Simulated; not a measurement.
# PdEr6Bi2, r2SCAN: a self-consistent calculation at fixed positions

Program: an electronic-structure code (development build), plane waves with its own PAW datasets. The cell is a known structure type with other elements put in, then strained and with its atoms displaced. It was generated, and needn't be a real material.

## Input

Lengths are in Å, energies in eV and positions fractional. Keys for the starting density, mixing and convergence are left out.

```yaml
crystal:
  lattice:
    - [8.331384, -0.061097, -0.090735]
    - [-4.218603, 7.289072, 0.149975]
    - [-0.045959, 0.061182, 4.250259]
  atoms:
    - { symbol: Pd, position: [0.994222, 0.001084, 0.504967], spin: 1.0 }
    - { symbol: Er, position: [0.232093, 0.004924, 0.010797], spin: -3.0 }
    - { symbol: Er, position: [0.771532, 0.770176, 0.01608], spin: 3.0 }
    - { symbol: Er, position: [0.001403, 0.235856, 0.990756], spin: -3.0 }
    - { symbol: Er, position: [0.601644, 0.988774, 0.488457], spin: 3.0 }
    - { symbol: Er, position: [0.402933, 0.389819, 0.48613], spin: -3.0 }
    - { symbol: Er, position: [0.995013, 0.597363, 0.500778], spin: 3.0 }
    - { symbol: Bi, position: [0.328045, 0.662396, 0.00996] }
    - { symbol: Bi, position: [0.669389, 0.331728, 0.994327] }
kpoints:
  mp_grid: { grid: [3, 3, 4], shift: [0.0, 0.5, 0.5] }
magnetization:
  spin_polarized: true
scf:
  occupations: { method: fermi_dirac, width: 0.024 }
hamiltonian:
  pseudopotentials: { kind: paw }
  xc: r2scan
basis:
  ecutwfc: 500
```

## Result

- Free energy: -104411.6440 eV per cell, -11601.2938 eV per atom (its zero depends on the PAW datasets)
- Energy extrapolated to zero smearing: -104411.6260 eV per cell
- Valence electrons: 180
- k-points at the start of the run: 18
- Spin: collinear
- Total spin moment of the cell: about -2.4 μB

Electrons near each atom are the smooth valence density's integral over a sphere (radii in Å: Pd 1.40, Er 1.40, Bi 1.40). The spheres may overlap, only waves up to 11 Å⁻¹ are summed, and the values aren't ionic charges. The spin moments are the program's own, from other spheres that don't overlap.

| Atom | Electrons | Spin moment, μB |
|---|---|---|
| Pd 1 | 17.43 | -0.07 |
| Er 2 | 19.85 | -2.98 |
| Er 3 | 19.86 | 2.85 |
| Er 4 | 19.84 | -3.10 |
| Er 5 | 19.75 | 2.60 |
| Er 6 | 19.76 | -3.07 |
| Er 7 | 19.76 | 2.81 |
| Bi 8 | 13.04 | 0.02 |
| Bi 9 | 13.06 | 0.01 |

Long-wave Fourier components of the smooth valence density, as its integral over the cell times exp(-iG·r), in electrons:

| h k l | d, Å | Re | Im |
|---|---|---|---|
| 1 -1 0 | 7.268 | 16.7 | 0.18 |
| 0 1 0 | 7.256 | 15.8 | -0.94 |
| 1 0 0 | 7.180 | 16.6 | 1.37 |
| 0 0 1 | 4.248 | 6.84 | -4.43 |
| 1 -2 0 | 4.209 | 4.62 | 9.78 |
| 2 -1 0 | 4.165 | -1.27 | -5.30 |
| 1 1 0 | 4.157 | -2.55 | 6.44 |
| 1 -1 -1 | 3.721 | 6.24 | 1.75 |
| 0 1 1 | 3.713 | 8.40 | -1.66 |
| 1 0 -1 | 3.663 | 7.91 | -4.96 |
| 1 0 1 | 3.649 | 7.06 | 1.63 |
| 2 -2 0 | 3.634 | 11.9 | -3.45 |
| 0 2 0 | 3.628 | 13.0 | 2.58 |
| 0 1 -1 | 3.621 | 3.50 | -0.04 |

A later search on this cell and these settings reached a state 19 meV per atom lower, so the state above isn't the ground state. An open f shell has many self-consistent states, and a run often ends in a higher one.
